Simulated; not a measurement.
# Sr2In4As4, r2SCAN: a self-consistent calculation at fixed positions

Program: an electronic-structure code (development build), plane waves with its own PAW datasets. The cell is disordered. It was generated, and needn't be a real material.

## Input

Lengths are in Å, energies in eV and positions fractional. Keys for the starting density, mixing and convergence are left out.

```yaml
crystal:
  lattice:
    - [6.273726, 0.829022, 0.585371]
    - [-0.164126, 7.165137, -0.982131]
    - [1.069056, -0.55778, 6.838441]
  atoms:
    - { symbol: Sr, position: [0.548233, 0.614745, 0.114658] }
    - { symbol: Sr, position: [0.478776, 0.005951, 0.584378] }
    - { symbol: In, position: [0.743162, 0.234745, 0.254895] }
    - { symbol: In, position: [0.374411, 0.070219, 0.089753] }
    - { symbol: In, position: [0.117628, 0.681521, 0.525594] }
    - { symbol: In, position: [0.957282, 0.255813, 0.829219] }
    - { symbol: As, position: [0.830308, 0.900269, 0.9069] }
    - { symbol: As, position: [0.035238, 0.040424, 0.423332] }
    - { symbol: As, position: [0.301633, 0.479059, 0.771775] }
    - { symbol: As, position: [0.030853, 0.711639, 0.138627] }
kpoints:
  mp_grid: { grid: [3, 3, 3], shift: [0.5, 0.0, 0.5] }
magnetization:
  spin_polarized: false
scf:
  occupations: { method: fermi_dirac }
  lower_state_search: "off"
hamiltonian:
  pseudopotentials: { kind: paw }
  xc: r2scan
basis:
  ecutwfc: 500
```

## Result

- Free energy: -49017.6131 eV per cell, -4901.7613 eV per atom (its zero depends on the PAW datasets)
- Energy extrapolated to zero smearing: -49017.5416 eV per cell
- Valence electrons: 132
- k-points at the start of the run: 14
- Spin: not polarised

Electrons near each atom are the smooth valence density's integral over a sphere (radii in Å: Sr 1.40, In 1.40, As 1.40). The spheres may overlap, only waves up to 11 Å⁻¹ are summed, and the values aren't ionic charges.

| Atom | Electrons |
|---|---|
| Sr 1 | 8.04 |
| Sr 2 | 7.99 |
| In 3 | 11.42 |
| In 4 | 11.40 |
| In 5 | 11.38 |
| In 6 | 11.40 |
| As 7 | 13.98 |
| As 8 | 14.02 |
| As 9 | 13.89 |
| As 10 | 13.87 |

Long-wave Fourier components of the smooth valence density, as the integral over the cell of the density times exp(-iG·r), in electrons:

| h k l | d, Å | Re | Im |
|---|---|---|---|
| 0 1 0 | 6.980 | 15.8 | 3.81 |
| 0 0 1 | 6.546 | 12.6 | -2.53 |
| 1 0 0 | 6.109 | 23.9 | -6.59 |
| 0 1 -1 | 5.498 | -8.13 | 13.3 |
| 1 0 1 | 5.190 | 3.27 | 12.1 |
| 1 1 0 | 4.989 | 14.4 | 23.2 |
| 1 -1 1 | 4.303 | -20.9 | 11.8 |
| 1 -1 0 | 4.285 | -1.68 | 3.72 |
| 0 1 1 | 4.277 | -0.26 | -6.84 |
| 1 1 1 | 4.039 | -21.0 | -5.98 |
| 1 0 -1 | 3.980 | -14.4 | 12.7 |
| 1 1 -1 | 3.901 | -4.09 | 14.6 |
| 0 2 0 | 3.490 | 3.05 | -16.9 |
| 0 2 -1 | 3.453 | 14.6 | -6.63 |

This state isn't known to be the ground state.
